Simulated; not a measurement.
# Ru4Al2Nb2, revPBE +U with spin-orbit coupling: a self-consistent calculation at fixed positions

Program: an electronic-structure code (development build), plane waves with its own PAW datasets. The cell matches entry 1523383 of the Crystallography Open Database, at 1.043 times its volume per atom.

## Input

Lengths are in Å, energies in eV and positions fractional. Keys for the starting density, mixing and convergence are left out.

```yaml
crystal:
  lattice:
    - [3.110418, 3.110418, 6.220836]
    - [6.220836, 3.110418, 3.110418]
    - [3.110418, 6.220836, 3.110418]
  atoms:
    - { symbol: Ru, position: [0.125, 0.125, 0.125], spin: 2, spin_axis: [0.40825, 0.8165, 0.40825] }
    - { symbol: Ru, position: [0.625, 0.625, 0.625], spin: -2, spin_axis: [0.40825, 0.8165, 0.40825] }
    - { symbol: Ru, position: [0.375, 0.375, 0.375], spin: 2, spin_axis: [0.40825, 0.8165, 0.40825] }
    - { symbol: Ru, position: [0.875, 0.875, 0.875], spin: -2, spin_axis: [0.40825, 0.8165, 0.40825] }
    - { symbol: Al, position: [0.0, 0.0, 0.0] }
    - { symbol: Al, position: [0.5, 0.5, 0.5] }
    - { symbol: Nb, position: [0.25, 0.25, 0.25], spin: 1, spin_axis: [0.40825, 0.8165, 0.40825] }
    - { symbol: Nb, position: [0.75, 0.75, 0.75], spin: -1, spin_axis: [0.40825, 0.8165, 0.40825] }
kpoints:
  mp_grid: { grid: [5, 5, 5], shift: [0.5, 0.5, 0.5] }
magnetization:
  noncollinear: true
  spin_orbit: true
scf:
  occupations: { method: fermi_dirac, width: 0.0331 }
hamiltonian:
  pseudopotentials: { kind: paw_fr }
  xc: revpbe
  hubbard:
    projectors: all-electron-ortho-atomic
    sites: [{ species: Nb, l: d, u: 4.62, j: 0.48 }]
basis:
  ecutwfc: 420
```

## Result

- Free energy: -33733.2785 eV per cell, -4216.6598 eV per atom (its zero depends on the PAW datasets)
- Energy extrapolated to zero smearing: -33733.2785 eV per cell
- Valence electrons: 96
- k-points at the start of the run: 39
- Spin: spinor wavefunctions, with every site's spin moment under 0.01 μB

Electrons near each atom are the smooth valence density's integral over a sphere (radii in Å: Ru 1.40, Al 1.40, Nb 1.40). The spheres may overlap, only waves up to 11 Å⁻¹ are summed, and the values aren't ionic charges.

| Atom | Electrons |
|---|---|
| Ru 1 | 15.33 |
| Ru 2 | 15.33 |
| Ru 3 | 15.33 |
| Ru 4 | 15.33 |
| Al 5 | 2.45 |
| Al 6 | 2.45 |
| Nb 7 | 11.45 |
| Nb 8 | 11.45 |

Eigenvalues of the Hubbard occupation matrices (spin and orbital together):

- Nb 7 4d: 0.22 0.22 0.22 0.22 0.49 0.49 0.53 0.53 0.53 0.53
- Nb 8 4d: 0.22 0.22 0.22 0.22 0.49 0.49 0.53 0.53 0.53 0.53

Long-wave Fourier components of the smooth valence density, as its integral over the cell times exp(-iG·r), in electrons:

| h k l | d, Å | Re | Im |
|---|---|---|---|
| 0 1 1 | 3.592 | -14.1 | 0.00 |
| 1 0 1 | 3.592 | -14.1 | 0.00 |
| 1 1 0 | 3.592 | -14.1 | 0.00 |
| 2 2 2 | 3.592 | -14.1 | 0.00 |
| 1 1 2 | 3.110 | -24.8 | 0.00 |
| 2 1 1 | 3.110 | -24.8 | 0.00 |
| 1 2 1 | 3.110 | -24.8 | 0.00 |
| 0 1 -1 | 2.199 | 35.3 | 0.00 |
| 1 0 -1 | 2.199 | 35.3 | 0.00 |
| 1 -1 0 | 2.199 | 35.3 | 0.00 |
| 3 2 3 | 2.199 | 35.3 | 0.00 |
| 3 3 2 | 2.199 | 35.3 | 0.00 |
| 2 3 3 | 2.199 | 35.3 | 0.00 |
| 0 0 2 | 1.876 | -6.75 | 0.00 |

This state isn't known to be the ground state.
